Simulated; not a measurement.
# SrCuO3, PBE0: a self-consistent calculation at fixed positions

Program: an electronic-structure code (development build), plane waves with its own PAW datasets. The cell is a known structure type with other elements put in, then strained and with its atoms displaced. It was generated, and needn't be a real material.

## Input

Lengths are in Å, energies in eV and positions fractional. Keys for the starting density, mixing and convergence are left out.

```yaml
crystal:
  lattice:
    - [3.915497, -0.001071, -0.016335]
    - [-0.001071, 3.624802, -0.055904]
    - [-0.016335, -0.055904, 3.806785]
  atoms:
    - { symbol: Sr, position: [0.467672, 0.562338, 0.475259] }
    - { symbol: Cu, position: [0.018864, 0.975273, 0.015116], spin: 1.0 }
    - { symbol: O, position: [0.492141, 0.971516, 0.031051] }
    - { symbol: O, position: [0.03216, 0.499701, 0.038991] }
    - { symbol: O, position: [0.979419, 0.999772, 0.440637] }
kpoints:
  mp_grid: { grid: [5, 5, 5], shift: [0, 0, 0] }
magnetization:
  spin_polarized: true
scf:
  occupations: { method: fermi_dirac, width: 0.0518 }
hamiltonian:
  pseudopotentials: { kind: paw }
  xc: pbe0
basis:
  ecutwfc: 420
```

## Result

- Free energy: -11869.1039 eV per cell, -2373.8208 eV per atom (its zero depends on the PAW datasets)
- Energy extrapolated to zero smearing: -11869.1036 eV per cell
- Valence electrons: 47
- k-points at the start of the run: 63
- Spin: collinear, with every site's spin moment under 0.01 μB

Electrons near each atom are the smooth valence density's integral over a sphere (radii in Å: Sr 1.40, Cu 1.40, O 0.95). The spheres may overlap, only waves up to 11 Å⁻¹ are summed, and the values aren't ionic charges.

| Atom | Electrons |
|---|---|
| Sr 1 | 8.21 |
| Cu 2 | 20.65 |
| O 3 | 5.67 |
| O 4 | 5.75 |
| O 5 | 5.79 |

Long-wave Fourier components of the smooth valence density, as its integral over the cell times exp(-iG·r), in electrons:

| h k l | d, Å | Re | Im |
|---|---|---|---|
| 1 0 0 | 3.915 | 14.6 | -3.73 |
| 0 0 1 | 3.805 | 14.8 | -6.49 |
| 0 1 0 | 3.624 | 14.7 | 5.45 |
| 1 0 -1 | 2.740 | 13.8 | 0.05 |
| 1 0 1 | 2.717 | 13.1 | -4.70 |
| 0 1 -1 | 2.664 | 12.5 | 3.28 |
| 1 -1 0 | 2.660 | 12.2 | 0.47 |
| 1 1 0 | 2.658 | 13.4 | 0.17 |
| 0 1 1 | 2.586 | 13.3 | -0.67 |
| 1 1 -1 | 2.208 | -0.58 | 1.83 |
| 1 -1 1 | 2.197 | -0.13 | -5.38 |
| 1 -1 -1 | 2.164 | -0.68 | -2.87 |
| 1 1 1 | 2.151 | -0.06 | -0.88 |
| 2 0 0 | 1.958 | 21.2 | -1.86 |

This state isn't known to be the ground state.
